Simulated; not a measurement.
# VF2, revPBE: a self-consistent calculation at fixed positions

Program: an electronic-structure code (development build), plane waves with its own PAW datasets. The system is an isolated atom, molecule or cluster in a periodic box.

## Input

Lengths are in Å, energies in eV and positions fractional. Keys for the starting density, mixing and convergence are left out.

```yaml
crystal:
  lattice:
    - [9.349865, 0.0, 0.0]
    - [0.0, 10.998371, 0.0]
    - [0.0, 0.0, 8.639966]
  atoms:
    - { symbol: V, position: [0.493779872, 0.495307639, 0.49370598] }
    - { symbol: F, position: [0.411566379, 0.650121828, 0.554617428] }
    - { symbol: F, position: [0.588433621, 0.349878172, 0.445382572] }
kpoints:
  mp_grid: { grid: [1, 1, 1], shift: [0.0, 0.0, 0.0] }
magnetization:
  spin_polarized: false
scf:
  occupations: { method: fermi_dirac, width: 0.0537 }
  lower_state_search: "off"
hamiltonian:
  pseudopotentials: { kind: paw }
  xc: revpbe
basis:
  ecutwfc: 420
```

## Result

- Free energy: -4532.8985 eV per cell, -1510.9662 eV per atom (its zero depends on the PAW datasets)
- Energy extrapolated to zero smearing: -4532.7871 eV per cell
- Valence electrons: 27
- k-points at the start of the run: 1
- Spin: not polarised

Electrons near each atom are the smooth valence density's integral over a sphere (radii in Å: V 1.40, F 0.96). The spheres may overlap, only waves up to 11 Å⁻¹ are summed, and the values aren't ionic charges.

| Atom | Electrons |
|---|---|
| V 1 | 11.97 |
| F 2 | 6.63 |
| F 3 | 6.64 |

Long-wave Fourier components of the smooth valence density, as its integral over the cell times exp(-iG·r), in electrons:

| h k l | d, Å | Re | Im |
|---|---|---|---|
| 0 1 0 | 10.998 | -20.3 | -0.33 |
| 1 0 0 | 9.350 | -23.8 | -0.47 |
| 0 0 1 | 8.640 | -24.9 | -0.45 |
| 1 1 0 | 7.124 | 24.1 | 0.77 |
| 1 -1 0 | 7.124 | 12.3 | 0.13 |
| 0 1 1 | 6.794 | 15.0 | 0.75 |
| 0 1 -1 | 6.794 | 22.6 | -0.12 |
| 1 0 1 | 6.346 | 24.4 | 0.87 |
| 1 0 -1 | 6.346 | 19.6 | 0.01 |
| 0 2 0 | 5.499 | 6.52 | 0.62 |
| 1 1 1 | 5.496 | -20.6 | -1.14 |
| 1 1 -1 | 5.496 | -24.1 | -0.31 |
| 1 -1 1 | 5.496 | -16.1 | -0.54 |
| 1 -1 -1 | 5.496 | -7.10 | 0.31 |

A later search on this cell and these settings reached a state 8.5 meV per atom lower, so the state above isn't the ground state.
